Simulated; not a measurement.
# C2K2, a composed functional: a self-consistent calculation at fixed positions

Program: an electronic-structure code (development build), plane waves with its own PAW datasets. The cell is a known structure type with other elements put in, then strained and with its atoms displaced. It was generated, and needn't be a real material.

## Input

Lengths are in Å, energies in eV and positions fractional. Keys for the starting density, mixing and convergence are left out.

```yaml
crystal:
  lattice:
    - [-2.519871, 3.075798, 3.572745]
    - [4.96583, 0.045533, -0.090149]
    - [2.580106, 3.25974, -3.695791]
  atoms:
    - { symbol: C, position: [0.131757, 0.997453, 0.135584] }
    - { symbol: C, position: [0.883595, 0.001151, 0.858675] }
    - { symbol: K, position: [0.73999, 0.230734, 0.25672] }
    - { symbol: K, position: [0.268523, 0.757952, 0.735716] }
kpoints:
  mp_grid: { grid: [4, 5, 4], shift: [0.0, 0.5, 0.5] }
magnetization:
  spin_polarized: false
scf:
  occupations: { method: fermi_dirac }
  lower_state_search: "off"
hamiltonian:
  pseudopotentials: { kind: paw }
  xc: { exchange: r2scan, correlation: pbesol }
basis:
  ecutwfc: 500
```

## Result

- Free energy: -3592.9206 eV per cell, -898.2301 eV per atom (its zero depends on the PAW datasets)
- Energy extrapolated to zero smearing: -3592.9206 eV per cell
- Valence electrons: 26
- k-points at the start of the run: 40
- Spin: not polarised

Electrons near each atom are the smooth valence density's integral over a sphere (radii in Å: C 1.06, K 1.40). The spheres may overlap, only waves up to 11 Å⁻¹ are summed, and the values aren't ionic charges.

| Atom | Electrons |
|---|---|
| C 1 | 3.41 |
| C 2 | 3.41 |
| K 3 | 7.85 |
| K 4 | 7.85 |

Long-wave Fourier components of the smooth valence density, as its integral over the cell times exp(-iG·r), in electrons:

| h k l | d, Å | Re | Im |
|---|---|---|---|
| 0 0 1 | 4.839 | 3.46 | 0.06 |
| 1 0 0 | 4.659 | 3.53 | -0.20 |
| 1 -1 -1 | 4.152 | 7.19 | -0.52 |
| 0 1 0 | 4.013 | 7.26 | 0.06 |
| 0 1 1 | 3.940 | -8.50 | -0.65 |
| 1 -1 0 | 3.873 | -8.12 | 0.55 |
| 1 0 -1 | 3.585 | -5.94 | 0.21 |
| 1 0 1 | 3.166 | 10.1 | -0.02 |
| 1 -1 -2 | 2.724 | 11.3 | -1.20 |
| 2 -1 -1 | 2.638 | 11.5 | -1.33 |
| 0 1 -1 | 2.624 | 11.0 | 0.07 |
| 1 1 0 | 2.585 | 11.1 | -0.04 |
| 0 1 2 | 2.563 | -0.32 | 0.00 |
| 1 -1 1 | 2.494 | 0.06 | -0.01 |

This state isn't known to be the ground state.
